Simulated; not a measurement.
# Ca4Si6Ag2, PBEsol: a self-consistent calculation at fixed positions

Program: an electronic-structure code (development build), plane waves with its own PAW datasets. The cell matches entry 1509769 of the Crystallography Open Database, at 0.981 times its volume per atom.

## Input

Lengths are in Å, energies in eV and positions fractional. Keys for the starting density, mixing and convergence are left out.

```yaml
crystal:
  lattice:
    - [0.0, 7.15068744, 4.29607697]
    - [4.13160768, 0.0, 4.29607697]
    - [4.13160768, 7.15068744, 0.0]
  atoms:
    - { symbol: Ca, position: [0.24885, 0.24885, 0.75115] }
    - { symbol: Ca, position: [0.75115, 0.75115, 0.24885] }
    - { symbol: Ca, position: [0.25, 0.25, 0.25] }
    - { symbol: Ca, position: [0.75, 0.75, 0.75] }
    - { symbol: Si, position: [0.83667, 0.16333, 0.32473] }
    - { symbol: Si, position: [0.16333, 0.83667, 0.67527] }
    - { symbol: Si, position: [0.67527, 0.32473, 0.16333] }
    - { symbol: Si, position: [0.32473, 0.67527, 0.83667] }
    - { symbol: Si, position: [0.1618, 0.8382, 0.1618] }
    - { symbol: Si, position: [0.8382, 0.1618, 0.8382] }
    - { symbol: Ag, position: [0.66668, 0.33332, 0.66668] }
    - { symbol: Ag, position: [0.33332, 0.66668, 0.33332] }
kpoints:
  mp_grid: { grid: [4, 4, 4], shift: [0.0, 0.0, 0.0] }
magnetization:
  spin_polarized: false
scf:
  occupations: { method: fermi_dirac, width: 0.0267 }
  lower_state_search: "off"
hamiltonian:
  pseudopotentials: { kind: paw }
  xc: pbesol
basis:
  ecutwfc: 420
```

## Result

- Free energy: -25954.4816 eV per cell, -2162.8735 eV per atom (its zero depends on the PAW datasets)
- Energy extrapolated to zero smearing: -25954.4767 eV per cell
- Valence electrons: 102
- k-points at the start of the run: 18
- Spin: not polarised

Electrons near each atom are the smooth valence density's integral over a sphere (radii in Å: Ca 1.40, Si 1.40, Ag 1.40). The spheres may overlap, only waves up to 11 Å⁻¹ are summed, and the values aren't ionic charges.

| Atom | Electrons |
|---|---|
| Ca 1 | 8.46 |
| Ca 2 | 8.46 |
| Ca 3 | 8.42 |
| Ca 4 | 8.42 |
| Si 5 | 3.52 |
| Si 6 | 3.52 |
| Si 7 | 3.52 |
| Si 8 | 3.52 |
| Si 9 | 3.51 |
| Si 10 | 3.51 |
| Ag 11 | 18.33 |
| Ag 12 | 18.33 |

Long-wave Fourier components of the smooth valence density, as its integral over the cell times exp(-iG·r), in electrons:

| h k l | d, Å | Re | Im |
|---|---|---|---|
| 1 0 1 | 7.151 | -13.6 | 0.00 |
| 0 0 1 | 5.498 | -13.2 | 0.00 |
| 0 1 0 | 5.498 | -13.2 | 0.00 |
| 1 0 0 | 5.498 | -13.2 | 0.00 |
| 1 1 1 | 5.498 | -13.2 | 0.00 |
| 1 1 0 | 4.296 | 15.1 | 0.00 |
| 0 1 1 | 4.132 | 26.1 | 0.00 |
| 1 0 2 | 3.722 | 25.4 | 0.00 |
| 1 -1 1 | 3.722 | 25.4 | 0.00 |
| 2 0 1 | 3.722 | 25.4 | 0.00 |
| 2 1 2 | 3.722 | 25.4 | 0.00 |
| 0 1 -1 | 3.683 | -12.3 | 0.00 |
| 2 1 1 | 3.683 | -12.3 | 0.00 |
| 1 1 2 | 3.577 | 6.42 | 0.00 |

This state isn't known to be the ground state.
